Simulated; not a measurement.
# Nb4O5FK, PBE: a self-consistent calculation at fixed positions

Program: an electronic-structure code (development build), plane waves with its own PAW datasets. The cell is a slab in vacuum. It was generated, and needn't be a real material.

## Input

Lengths are in Å, energies in eV and positions fractional. Keys for the starting density, mixing and convergence are left out.

```yaml
crystal:
  lattice:
    - [4.173316, 0.0, 0.0]
    - [-0.001215, -4.182338, 0.0]
    - [0.0, 0.0, 23.39993583]
  atoms:
    - { symbol: Nb, position: [0.977802, 0.490398, 0.4568979] }
    - { symbol: Nb, position: [0.503341, 0.019844, 0.45430545] }
    - { symbol: O, position: [0.980697, 0.021296, 0.4545487] }
    - { symbol: Nb, position: [0.503364, 0.513582, 0.5409954] }
    - { symbol: Nb, position: [0.51173, 0.514456, 0.36993569] }
    - { symbol: F, position: [0.535486, 0.509959, 0.6349182] }
    - { symbol: O, position: [0.500059, 0.991015, 0.54263642] }
    - { symbol: O, position: [0.020808, 0.50657, 0.54633058] }
    - { symbol: O, position: [0.523322, 0.017889, 0.36454472] }
    - { symbol: O, position: [0.001437, 0.511248, 0.36324886] }
    - { symbol: K, position: [0.002309, 0.978257, 0.63675114] }
kpoints:
  mp_grid: { grid: [4, 4, 1], shift: [0.5, 0.0, 0.0] }
magnetization:
  spin_polarized: false
scf:
  occupations: { method: fermi_dirac, width: 0.0388 }
  lower_state_search: "off"
hamiltonian:
  pseudopotentials: { kind: paw }
  xc: pbe
efield:
  axis: 3
  dipole_correction: true
basis:
  ecutwfc: 420
```

## Result

- Free energy: -23401.4061 eV per cell, -2127.4006 eV per atom (its zero depends on the PAW datasets)
- Energy extrapolated to zero smearing: -23401.4024 eV per cell
- Valence electrons: 98
- k-points at the start of the run: 8
- Spin: not polarised

Electrons near each atom are the smooth valence density's integral over a sphere (radii in Å: Nb 1.40, O 0.95, F 0.96, K 1.40). The spheres may overlap, only waves up to 11 Å⁻¹ are summed, and the values aren't ionic charges.

| Atom | Electrons |
|---|---|
| Nb 1 | 11.82 |
| Nb 2 | 11.86 |
| O 3 | 5.84 |
| Nb 4 | 11.66 |
| Nb 5 | 11.52 |
| F 6 | 6.68 |
| O 7 | 5.76 |
| O 8 | 5.74 |
| O 9 | 5.71 |
| O 10 | 5.68 |
| K 11 | 7.81 |

Long-wave Fourier components of the smooth valence density, as the integral over the cell of the density times exp(-iG·r), in electrons:

| h k l | d, Å | Re | Im |
|---|---|---|---|
| 0 0 1 | 23.400 | -81.4 | -8.65 |
| 0 0 2 | 11.700 | 42.2 | 12.6 |
| 0 0 3 | 7.800 | -4.35 | -10.4 |
| 0 0 4 | 5.850 | -12.8 | 4.53 |
| 0 0 5 | 4.680 | 7.20 | 0.83 |
| 0 1 0 | 4.182 | -12.9 | 0.75 |
| 1 0 0 | 4.173 | -12.7 | 4.30 |
| 0 1 1 | 4.117 | 8.45 | 2.31 |
| 0 1 -1 | 4.117 | 11.5 | -2.68 |
| 1 0 1 | 4.109 | 10.7 | -0.27 |
| 1 0 -1 | 4.109 | 9.17 | -6.36 |
| 0 1 2 | 3.938 | -0.58 | -2.23 |
| 0 1 -2 | 3.938 | -5.64 | 0.11 |
| 1 0 2 | 3.931 | -4.73 | -1.15 |

This state isn't known to be the ground state.
